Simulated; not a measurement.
# F11Hf2VNb, RPBE: a self-consistent calculation at fixed positions

Program: an electronic-structure code (development build), plane waves with its own PAW datasets. The cell is a known structure type with other elements put in, then strained and with its atoms displaced. It was generated, and needn't be a real material.

## Input

Lengths are in Å, energies in eV and positions fractional. Keys for the starting density, mixing and convergence are left out.

```yaml
crystal:
  lattice:
    - [4.423218, 3.469799, 0.110025]
    - [4.260074, -3.25003, -0.054921]
    - [3.203695, -0.08739, -6.936039]
  atoms:
    - { symbol: F, position: [0.255839, 0.254065, 0.912807] }
    - { symbol: F, position: [0.742768, 0.719612, 0.133938] }
    - { symbol: Hf, position: [0.536287, 0.481442, 0.771635] }
    - { symbol: Hf, position: [0.473071, 0.495008, 0.229115] }
    - { symbol: V, position: [0.009602, 0.982939, 0.484671] }
    - { symbol: F, position: [0.508082, 0.482479, 0.50848] }
    - { symbol: F, position: [0.197088, 0.793443, 0.712096] }
    - { symbol: F, position: [0.225238, 0.760151, 0.313508] }
    - { symbol: F, position: [0.763137, 0.24136, 0.340413] }
    - { symbol: F, position: [0.798203, 0.196333, 0.694052] }
    - { symbol: F, position: [0.322845, 0.694037, 0.992244] }
    - { symbol: F, position: [0.670377, 0.343215, 0.000709] }
    - { symbol: Nb, position: [0.013097, 0.976279, 0.992117] }
    - { symbol: F, position: [0.230485, 0.263073, 0.356967] }
    - { symbol: F, position: [0.769626, 0.75837, 0.64602] }
kpoints:
  mp_grid: { grid: [4, 4, 3], shift: [0.0, 0.5, 0.0] }
magnetization:
  spin_polarized: false
scf:
  occupations: { method: gaussian, width: 0.1873 }
  lower_state_search: "off"
hamiltonian:
  pseudopotentials: { kind: paw }
  xc: rpbe
total_charge: 1
basis:
  ecutwfc: 420
```

## Result

- Free energy: -47876.7961 eV per cell, -3191.7864 eV per atom (its zero depends on the PAW datasets)
- Energy extrapolated to zero smearing: -47876.5620 eV per cell
- Valence electrons: 154
- k-points at the start of the run: 24
- Spin: not polarised

Electrons near each atom are the smooth valence density's integral over a sphere (radii in Å: F 0.96, Hf 1.40, V 1.40, Nb 1.40). The spheres may overlap, only waves up to 11 Å⁻¹ are summed, and the values aren't ionic charges.

| Atom | Electrons |
|---|---|
| F 1 | 6.77 |
| F 2 | 6.79 |
| Hf 3 | 24.43 |
| Hf 4 | 24.87 |
| V 5 | 12.52 |
| F 6 | 6.79 |
| F 7 | 6.72 |
| F 8 | 6.85 |
| F 9 | 6.79 |
| F 10 | 6.78 |
| F 11 | 6.85 |
| F 12 | 6.85 |
| Nb 13 | 11.32 |
| F 14 | 6.83 |
| F 15 | 6.79 |

Long-wave Fourier components of the smooth valence density, as its integral over the cell times exp(-iG·r), in electrons:

| h k l | d, Å | Re | Im |
|---|---|---|---|
| 0 0 1 | 6.950 | 4.17 | -0.39 |
| 1 0 0 | 5.284 | -28.1 | 0.15 |
| 0 1 0 | 4.954 | -32.0 | -0.62 |
| 1 0 1 | 4.797 | -19.2 | -1.37 |
| 0 1 1 | 4.754 | -8.46 | 5.36 |
| 1 1 1 | 4.278 | 3.18 | -0.12 |
| 1 1 0 | 3.947 | 76.0 | 2.72 |
| 1 0 -1 | 3.792 | 0.73 | -4.71 |
| 0 1 -1 | 3.566 | -7.46 | -1.94 |
| 0 0 2 | 3.475 | -19.3 | 5.04 |
| 1 1 2 | 3.400 | -16.0 | 3.83 |
| 1 -1 0 | 3.354 | 53.1 | -9.19 |
| 0 1 2 | 3.349 | 59.1 | 0.37 |
| 1 0 2 | 3.288 | 55.7 | -1.33 |

This state isn't known to be the ground state.
